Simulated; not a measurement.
# Mn2Cl4, a composed functional: a self-consistent calculation at fixed positions

Program: an electronic-structure code (development build), plane waves with its own PAW datasets. The cell is a known structure type with other elements put in, at an estimated volume. It was generated, and needn't be a real material.

## Input

Lengths are in Å, energies in eV and positions fractional. Keys for the starting density, mixing and convergence are left out.

```yaml
crystal:
  lattice:
    - [6.71330118, 0.0, 0.0]
    - [0.0, 6.04004428, 0.0]
    - [0.0, 0.0, 3.528514]
  atoms:
    - { symbol: Mn, position: [0.0, 0.0, 0.0] }
    - { symbol: Mn, position: [0.5, 0.5, 0.5] }
    - { symbol: Cl, position: [0.359, 0.27, 0.0] }
    - { symbol: Cl, position: [0.641, 0.73, 0.0] }
    - { symbol: Cl, position: [0.859, 0.23, 0.5] }
    - { symbol: Cl, position: [0.141, 0.77, 0.5] }
kpoints:
  mp_grid: { grid: [3, 3, 5], shift: [0.0, 0.5, 0.0] }
magnetization:
  spin_polarized: false
scf:
  occupations: { method: gaussian, width: 0.1763 }
  lower_state_search: "off"
hamiltonian:
  pseudopotentials: { kind: paw }
  xc: { exchange: { rpbe: 0.74, b88: 0.26 }, correlation: lyp }
basis:
  ecutwfc: 420
```

## Result

- Free energy: -12149.1644 eV per cell, -2024.8607 eV per atom (its zero depends on the PAW datasets)
- Energy extrapolated to zero smearing: -12149.0287 eV per cell
- Valence electrons: 58
- k-points at the start of the run: 12
- Spin: not polarised

Electrons near each atom are the smooth valence density's integral over a sphere (radii in Å: Mn 1.40, Cl 1.28). The spheres may overlap, only waves up to 11 Å⁻¹ are summed, and the values aren't ionic charges.

| Atom | Electrons |
|---|---|
| Mn 1 | 14.05 |
| Mn 2 | 14.05 |
| Cl 3 | 6.20 |
| Cl 4 | 6.20 |
| Cl 5 | 6.20 |
| Cl 6 | 6.20 |

Long-wave Fourier components of the smooth valence density, as its integral over the cell times exp(-iG·r), in electrons:

| h k l | d, Å | Re | Im |
|---|---|---|---|
| 1 1 0 | 4.490 | 26.3 | 0.00 |
| 1 -1 0 | 4.490 | 26.3 | 0.00 |
| 2 0 0 | 3.357 | 18.9 | 0.00 |
| 1 0 1 | 3.123 | 11.7 | 0.00 |
| 1 0 -1 | 3.123 | 11.7 | 0.00 |
| 0 1 1 | 3.047 | 19.0 | 0.00 |
| 0 1 -1 | 3.047 | 19.0 | 0.00 |
| 0 2 0 | 3.020 | 7.24 | 0.00 |
| 2 1 0 | 2.934 | 13.2 | 0.00 |
| 2 -1 0 | 2.934 | -13.2 | 0.00 |
| 1 1 1 | 2.774 | -9.47 | 0.00 |
| 1 1 -1 | 2.774 | -9.47 | 0.00 |
| 1 -1 1 | 2.774 | 9.47 | 0.00 |
| 1 -1 -1 | 2.774 | 9.47 | 0.00 |

This state isn't known to be the ground state.
